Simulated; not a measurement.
# ZnF6SnAu2Se8Cu2, PBE: a self-consistent calculation at fixed positions

Program: an electronic-structure code (development build), plane waves with its own PAW datasets. The cell is a stack of two films. It was generated, and needn't be a real material.

## Input

Lengths are in Å, energies in eV and positions fractional. Keys for the starting density, mixing and convergence are left out.

```yaml
crystal:
  lattice:
    - [7.597019, 0.206489, 0.133266]
    - [-0.13102, -4.761588, -0.090093]
    - [0.191564, 0.204102, 10.749567]
  atoms:
    - { symbol: Zn, position: [0.966993, 0.558821, 0.139679] }
    - { symbol: F, position: [0.868472, 0.962945, 0.050856] }
    - { symbol: F, position: [0.580661, 0.869358, 0.214681] }
    - { symbol: F, position: [0.687075, 0.361846, 0.159283] }
    - { symbol: F, position: [0.062081, 0.175158, 0.229271] }
    - { symbol: F, position: [0.341597, 0.256426, 0.067056] }
    - { symbol: F, position: [0.239912, 0.757184, 0.127881] }
    - { symbol: Sn, position: [0.455098, 0.567243, 0.137511] }
    - { symbol: Au, position: [0.313485, 0.316066, 0.63096] }
    - { symbol: Au, position: [0.807166, 0.312162, 0.630695] }
    - { symbol: Se, position: [0.558374, 0.924648, 0.38271] }
    - { symbol: Se, position: [0.060454, 0.694502, 0.872557] }
    - { symbol: Se, position: [0.304791, 0.266746, 0.418802] }
    - { symbol: Se, position: [0.804518, 0.353522, 0.832514] }
    - { symbol: Se, position: [0.31103, 0.361731, 0.831946] }
    - { symbol: Se, position: [0.813153, 0.269033, 0.42277] }
    - { symbol: Cu, position: [0.549304, 0.747256, 0.859611] }
    - { symbol: Cu, position: [0.056046, 0.873709, 0.397256] }
    - { symbol: Se, position: [0.560414, 0.949692, 0.669145] }
    - { symbol: Se, position: [0.057954, 0.668786, 0.589319] }
kpoints:
  mp_grid: { grid: [3, 4, 2], shift: [0.5, 0.5, 0.0] }
magnetization:
  spin_polarized: false
scf:
  occupations: { method: fermi_dirac }
  lower_state_search: "off"
hamiltonian:
  pseudopotentials: { kind: paw }
  xc: pbe
basis:
  ecutwfc: 420
```

## Result

- Free energy: -97485.7843 eV per cell, -4874.2892 eV per atom (its zero depends on the PAW datasets)
- Energy extrapolated to zero smearing: -97485.6965 eV per cell
- Valence electrons: 272
- k-points at the start of the run: 12
- Spin: not polarised

Electrons near each atom are the smooth valence density's integral over a sphere (radii in Å: Zn 1.40, F 0.96, Sn 1.40, Au 1.40, Se 1.40, Cu 1.40). The spheres may overlap, only waves up to 11 Å⁻¹ are summed, and the values aren't ionic charges.

| Atom | Electrons |
|---|---|
| Zn 1 | 10.65 |
| F 2 | 6.57 |
| F 3 | 6.83 |
| F 4 | 6.67 |
| F 5 | 6.61 |
| F 6 | 6.77 |
| F 7 | 6.73 |
| Sn 8 | 13.03 |
| Au 9 | 18.28 |
| Au 10 | 18.40 |
| Se 11 | 15.18 |
| Se 12 | 14.80 |
| Se 13 | 15.10 |
| Se 14 | 15.27 |
| Se 15 | 15.32 |
| Se 16 | 15.16 |
| Cu 17 | 18.33 |
| Cu 18 | 18.30 |
| Se 19 | 15.03 |
| Se 20 | 14.98 |

Long-wave Fourier components of the smooth valence density, as its integral over the cell times exp(-iG·r), in electrons:

| h k l | d, Å | Re | Im |
|---|---|---|---|
| 0 0 1 | 10.739 | -21.1 | 16.2 |
| 1 0 0 | 7.585 | -2.52 | -2.18 |
| 1 0 1 | 6.297 | -15.1 | -7.68 |
| 1 0 -1 | 6.099 | -7.52 | 8.77 |
| 0 0 2 | 5.370 | -9.33 | 4.82 |
| 0 1 0 | 4.754 | -16.4 | -9.19 |
| 1 0 2 | 4.454 | 18.5 | -6.03 |
| 0 1 -1 | 4.407 | -34.4 | 51.3 |
| 1 0 -2 | 4.314 | 20.5 | -10.6 |
| 0 1 1 | 4.290 | -17.9 | 3.93 |
| 1 -1 0 | 4.129 | -19.8 | 6.26 |
| 1 1 0 | 3.934 | -9.87 | 15.5 |
| 1 -1 1 | 3.920 | 10.1 | -3.65 |
| 2 0 0 | 3.793 | 15.2 | 5.04 |

This state isn't known to be the ground state.
